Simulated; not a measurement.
# P4Ti4, r2SCAN: a self-consistent calculation at fixed positions

Program: an electronic-structure code (development build), plane waves with its own PAW datasets. The cell is a known structure type with other elements put in, at an estimated volume. It was generated, and needn't be a real material.

## Input

Lengths are in Å, energies in eV and positions fractional. Keys for the starting density, mixing and convergence are left out.

```yaml
crystal:
  lattice:
    - [1.76352, 3.054504, 0.0]
    - [-1.76352, 3.054504, 0.0]
    - [0.0, 0.0, 11.885642]
  atoms:
    - { symbol: P, position: [0.0, 0.0, 0.0] }
    - { symbol: P, position: [0.0, 0.0, 0.5] }
    - { symbol: P, position: [0.3333, 0.3334, 0.75] }
    - { symbol: P, position: [0.6666, 0.6667, 0.25] }
    - { symbol: Ti, position: [0.3333, 0.3334, 0.125] }
    - { symbol: Ti, position: [0.6666, 0.6667, 0.625] }
    - { symbol: Ti, position: [0.3333, 0.3334, 0.375] }
    - { symbol: Ti, position: [0.6667, 0.6667, 0.875] }
kpoints:
  mp_grid: { grid: [6, 6, 2], shift: [0.0, 0.0, 0.5] }
magnetization:
  spin_polarized: false
scf:
  occupations: { method: fermi_dirac }
  lower_state_search: "off"
hamiltonian:
  pseudopotentials: { kind: paw }
  xc: r2scan
basis:
  ecutwfc: 500
```

## Result

- Free energy: -13064.4596 eV per cell, -1633.0575 eV per atom (its zero depends on the PAW datasets)
- Energy extrapolated to zero smearing: -13064.4012 eV per cell
- Valence electrons: 68
- k-points at the start of the run: 36
- Spin: not polarised

Electrons near each atom are the smooth valence density's integral over a sphere (radii in Å: P 1.39, Ti 1.40). The spheres may overlap, only waves up to 11 Å⁻¹ are summed, and the values aren't ionic charges.

| Atom | Electrons |
|---|---|
| P 1 | 4.85 |
| P 2 | 4.85 |
| P 3 | 4.84 |
| P 4 | 4.84 |
| Ti 5 | 11.01 |
| Ti 6 | 11.01 |
| Ti 7 | 11.01 |
| Ti 8 | 11.01 |

Long-wave Fourier components of the smooth valence density, as its integral over the cell times exp(-iG·r), in electrons:

| h k l | d, Å | Re | Im |
|---|---|---|---|
| 0 0 2 | 5.943 | -0.05 | 0.00 |
| 0 1 0 | 3.054 | -12.9 | 0.01 |
| 1 0 0 | 3.054 | -12.9 | 0.00 |
| 1 1 0 | 3.054 | -12.8 | 0.00 |
| 0 0 4 | 2.971 | -21.5 | 0.00 |
| 0 1 1 | 2.958 | -14.6 | 0.00 |
| 0 1 -1 | 2.958 | 14.6 | 0.00 |
| 1 0 1 | 2.958 | -14.6 | 0.00 |
| 1 0 -1 | 2.958 | 14.6 | 0.00 |
| 1 1 1 | 2.958 | 14.6 | 0.00 |
| 1 1 -1 | 2.958 | -14.6 | 0.00 |
| 0 1 2 | 2.717 | 4.28 | 0.00 |
| 0 1 -2 | 2.717 | 4.28 | 0.00 |
| 1 0 2 | 2.717 | 4.28 | 0.00 |

This state isn't known to be the ground state.
